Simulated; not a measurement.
# EuBi3, a composed functional: a self-consistent calculation at fixed positions

Program: an electronic-structure code (development build), plane waves with its own PAW datasets. The cell is a known structure type with other elements put in, at an estimated volume. It was generated, and needn't be a real material.

## Input

Lengths are in Å, energies in eV and positions fractional. Keys for the starting density, mixing and convergence are left out.

```yaml
crystal:
  lattice:
    - [4.974513, 0.0, 0.0]
    - [0.0, 4.974513, 0.0]
    - [0.0, 0.0, 4.974513]
  atoms:
    - { symbol: Eu, position: [0.0, 0.0, 0.0], spin: 7.0 }
    - { symbol: Bi, position: [0.0, 0.5, 0.5] }
    - { symbol: Bi, position: [0.5, 0.0, 0.5] }
    - { symbol: Bi, position: [0.5, 0.5, 0.0] }
kpoints:
  mp_grid: { grid: [2, 2, 2], shift: [0, 0, 0] }
magnetization:
  spin_polarized: true
scf:
  occupations: { method: fermi_dirac }
hamiltonian:
  pseudopotentials: { kind: paw }
  xc: { exchange: pbe, correlation: pbe, exx: { coeff: 0.073 } }
basis:
  ecutwfc: 420
```

## Result

The hybrid ran on the mesh above. Its free energy and density were then corrected to a 4×4×4 mesh, by adding the change that a PBE run showed between the two meshes.

- Free energy: -45958.7977 eV per cell, -11489.6994 eV per atom (its zero depends on the PAW datasets)
- Valence electrons: 62
- k-points at the start of the run: 4
- Spin: collinear
- Total spin moment of the cell: about 7.1 μB

Electrons near each atom are the smooth valence density's integral over a sphere (radii in Å: Eu 1.40, Bi 1.40). The spheres may overlap, only waves up to 11 Å⁻¹ are summed, and the values aren't ionic charges. The spin moments are the program's own, from other spheres that don't overlap.

| Atom | Electrons | Spin moment, μB |
|---|---|---|
| Eu 1 | 14.81 | 6.74 |
| Bi 2 | 12.81 | -0.10 |
| Bi 3 | 12.81 | -0.10 |
| Bi 4 | 12.81 | -0.10 |

Long-wave Fourier components of the smooth valence density, as its integral over the cell times exp(-iG·r), in electrons:

| h k l | d, Å | Re | Im |
|---|---|---|---|
| 0 0 1 | 4.974 | 1.80 | 0.00 |
| 0 1 0 | 4.974 | 1.80 | 0.00 |
| 1 0 0 | 4.974 | 1.80 | 0.00 |
| 0 1 1 | 3.518 | 1.74 | 0.00 |
| 0 1 -1 | 3.518 | 1.74 | 0.00 |
| 1 0 1 | 3.518 | 1.74 | 0.00 |
| 1 0 -1 | 3.518 | 1.74 | 0.00 |
| 1 1 0 | 3.518 | 1.74 | 0.00 |
| 1 -1 0 | 3.518 | 1.74 | 0.00 |
| 1 1 1 | 2.872 | 31.8 | 0.00 |
| 1 1 -1 | 2.872 | 31.8 | 0.00 |
| 1 -1 1 | 2.872 | 31.8 | 0.00 |
| 1 -1 -1 | 2.872 | 31.8 | 0.00 |
| 0 0 2 | 2.487 | 26.7 | 0.00 |

This state isn't known to be the ground state.
